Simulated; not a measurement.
# Cu2La2Se2O2, PBE: a self-consistent calculation at fixed positions

Program: an electronic-structure code (development build), plane waves with its own PAW datasets. The cell is strained, with displaced atoms. It was generated, and needn't be a real material.

## Input

Lengths are in Å, energies in eV and positions fractional. Keys for the starting density, mixing and convergence are left out.

```yaml
crystal:
  lattice:
    - [4.181294, 0.004203, -0.038745]
    - [0.004203, 4.141916, -0.054798]
    - [-0.083808, -0.118531, 8.9506]
  atoms:
    - { symbol: Cu, position: [0.223353, 0.725663, 0.507952] }
    - { symbol: Cu, position: [0.796668, 0.240443, 0.49614] }
    - { symbol: La, position: [0.276613, 0.296853, 0.138819] }
    - { symbol: La, position: [0.733482, 0.73101, 0.839694] }
    - { symbol: Se, position: [0.175747, 0.179086, 0.662085] }
    - { symbol: Se, position: [0.781079, 0.724983, 0.328578] }
    - { symbol: O, position: [0.240875, 0.738103, 0.009593] }
    - { symbol: O, position: [0.732187, 0.253957, 0.014357] }
kpoints:
  mp_grid: { grid: [4, 4, 2], shift: [0.0, 0.5, 0.0] }
magnetization:
  spin_polarized: false
scf:
  occupations: { method: fermi_dirac }
  lower_state_search: "off"
hamiltonian:
  pseudopotentials: { kind: paw }
  xc: pbe
basis:
  ecutwfc: 420
```

## Result

- Free energy: -37833.3453 eV per cell, -4729.1682 eV per atom (its zero depends on the PAW datasets)
- Energy extrapolated to zero smearing: -37833.3452 eV per cell
- Valence electrons: 104
- k-points at the start of the run: 16
- Spin: not polarised

Electrons near each atom are the smooth valence density's integral over a sphere (radii in Å: Cu 1.40, La 1.40, Se 1.40, O 0.95). The spheres may overlap, only waves up to 11 Å⁻¹ are summed, and the values aren't ionic charges.

| Atom | Electrons |
|---|---|
| Cu 1 | 18.55 |
| Cu 2 | 18.70 |
| La 3 | 8.37 |
| La 4 | 8.11 |
| Se 5 | 15.32 |
| Se 6 | 15.14 |
| O 7 | 5.66 |
| O 8 | 5.65 |

Long-wave Fourier components of the smooth valence density, as its integral over the cell times exp(-iG·r), in electrons:

| h k l | d, Å | Re | Im |
|---|---|---|---|
| 0 0 1 | 8.947 | -28.8 | -0.16 |
| 0 0 2 | 4.473 | 26.7 | -3.89 |
| 1 0 0 | 4.181 | 13.9 | 0.66 |
| 0 1 0 | 4.141 | -1.03 | 1.10 |
| 1 0 -1 | 3.815 | -25.2 | -3.12 |
| 0 1 -1 | 3.796 | -12.6 | -7.20 |
| 1 0 1 | 3.761 | 0.10 | 2.77 |
| 0 1 1 | 3.721 | 7.98 | 6.54 |
| 1 0 -2 | 3.083 | 31.0 | -0.68 |
| 0 1 -2 | 3.080 | 21.3 | 1.86 |
| 1 0 2 | 3.027 | -23.9 | -5.28 |
| 0 1 2 | 2.999 | -25.9 | -7.24 |
| 0 0 3 | 2.982 | -5.79 | -0.52 |
| 1 1 0 | 2.944 | 12.1 | -5.06 |

This state isn't known to be the ground state.
